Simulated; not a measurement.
# YbPd2Si2, r2SCAN: a self-consistent calculation at fixed positions

Program: an electronic-structure code (development build), plane waves with its own PAW datasets. The cell is strained, with displaced atoms. It was generated, and needn't be a real material.

## Input

Lengths are in Å, energies in eV and positions fractional. Keys for the starting density, mixing and convergence are left out.

```yaml
crystal:
  lattice:
    - [0.012779, 4.18217, 0.000381]
    - [4.145331, 0.012779, 0.01429]
    - [2.061831, 2.097016, -4.995927]
  atoms:
    - { symbol: Yb, position: [0.984195, 0.003459, 0.010473] }
    - { symbol: Pd, position: [0.75537, 0.216935, 0.505939] }
    - { symbol: Pd, position: [0.240091, 0.764283, 0.504556] }
    - { symbol: Si, position: [0.367418, 0.392979, 0.232703] }
    - { symbol: Si, position: [0.606329, 0.647177, 0.74948] }
kpoints:
  mp_grid: { grid: [5, 5, 4], shift: [0.0, 0.5, 0.5] }
magnetization:
  spin_polarized: false
scf:
  occupations: { method: fermi_dirac, width: 0.0111 }
  lower_state_search: standard
hamiltonian:
  pseudopotentials: { kind: paw }
  xc: r2scan
basis:
  ecutwfc: 500
```

## Result

- Free energy: -29059.5766 eV per cell, -5811.9153 eV per atom (its zero depends on the PAW datasets)
- Energy extrapolated to zero smearing: -29059.5758 eV per cell
- Valence electrons: 68
- k-points at the start of the run: 50
- Spin: not polarised

Electrons near each atom are the smooth valence density's integral over a sphere (radii in Å: Yb 1.40, Pd 1.40, Si 1.40). The spheres may overlap, only waves up to 11 Å⁻¹ are summed, and the values aren't ionic charges.

| Atom | Electrons |
|---|---|
| Yb 1 | 21.99 |
| Pd 2 | 17.62 |
| Pd 3 | 17.59 |
| Si 4 | 3.59 |
| Si 5 | 3.80 |

Long-wave Fourier components of the smooth valence density, as its integral over the cell times exp(-iG·r), in electrons:

| h k l | d, Å | Re | Im |
|---|---|---|---|
| 0 0 1 | 5.003 | -9.81 | -0.32 |
| 1 0 0 | 3.859 | 17.1 | 1.64 |
| 1 0 1 | 3.858 | 14.5 | 0.28 |
| 0 1 0 | 3.839 | 20.1 | 0.16 |
| 0 1 1 | 3.820 | 11.8 | -1.53 |
| 1 1 1 | 2.953 | -4.64 | -0.72 |
| 1 -1 0 | 2.935 | -4.45 | 3.43 |
| 1 0 -1 | 2.608 | 14.7 | 2.45 |
| 1 0 2 | 2.607 | 17.0 | -0.39 |
| 0 1 -1 | 2.607 | 12.7 | 0.21 |
| 0 1 2 | 2.590 | 18.3 | -2.32 |
| 1 1 0 | 2.549 | 34.7 | 2.62 |
| 1 1 2 | 2.538 | 34.7 | -0.63 |
| 1 -1 1 | 2.537 | 34.2 | -0.75 |

This state isn't known to be the ground state.
